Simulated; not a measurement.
# EuGa, r2SCAN: a self-consistent calculation at fixed positions

Program: an electronic-structure code (development build), plane waves with its own PAW datasets. The cell is a known structure type with other elements put in, at an estimated volume. It was generated, and needn't be a real material.

## Input

Lengths are in Å, energies in eV and positions fractional. Keys for the starting density, mixing and convergence are left out.

```yaml
crystal:
  lattice:
    - [0.0, 2.93546847, 2.93546847]
    - [2.93546847, 0.0, 2.93546847]
    - [2.93546847, 2.93546847, 0.0]
  atoms:
    - { symbol: Eu, position: [0.0, 0.0, 0.0] }
    - { symbol: Ga, position: [0.5, 0.5, 0.5] }
kpoints:
  mp_grid: { grid: [5, 5, 5], shift: [0.0, 0.0, 0.0] }
magnetization:
  spin_polarized: false
scf:
  occupations: { method: fermi_dirac }
  lower_state_search: standard
hamiltonian:
  pseudopotentials: { kind: paw }
  xc: r2scan
basis:
  ecutwfc: 500
```

## Result

- Free energy: -12563.3212 eV per cell, -6281.6606 eV per atom (its zero depends on the PAW datasets)
- Energy extrapolated to zero smearing: -12563.2346 eV per cell
- Valence electrons: 30
- k-points at the start of the run: 63 (the crystal's symmetry wasn't imposed)
- Spin: not polarised

Electrons near each atom are the smooth valence density's integral over a sphere (radii in Å: Eu 1.40, Ga 1.40). The spheres may overlap, only waves up to 11 Å⁻¹ are summed, and the values aren't ionic charges.

| Atom | Electrons |
|---|---|
| Eu 1 | 14.77 |
| Ga 2 | 12.09 |

Long-wave Fourier components of the smooth valence density, as its integral over the cell times exp(-iG·r), in electrons:

| h k l | d, Å | Re | Im |
|---|---|---|---|
| 0 0 1 | 3.390 | 0.88 | 0.00 |
| 0 1 0 | 3.390 | 0.88 | 0.00 |
| 1 0 0 | 3.390 | 0.89 | 0.00 |
| 1 1 1 | 3.390 | 0.88 | 0.00 |
| 0 1 1 | 2.936 | 18.3 | 0.00 |
| 1 0 1 | 2.936 | 18.3 | 0.00 |
| 1 1 0 | 2.936 | 18.3 | 0.00 |
| 0 1 -1 | 2.076 | 13.4 | 0.00 |
| 1 0 -1 | 2.076 | 13.4 | 0.00 |
| 1 1 2 | 2.076 | 13.4 | 0.00 |
| 1 -1 0 | 2.076 | 13.4 | 0.00 |
| 1 2 1 | 2.076 | 13.4 | 0.00 |
| 2 1 1 | 2.076 | 13.4 | 0.00 |
| 1 1 -1 | 1.770 | -1.51 | 0.00 |

This state isn't known to be the ground state.
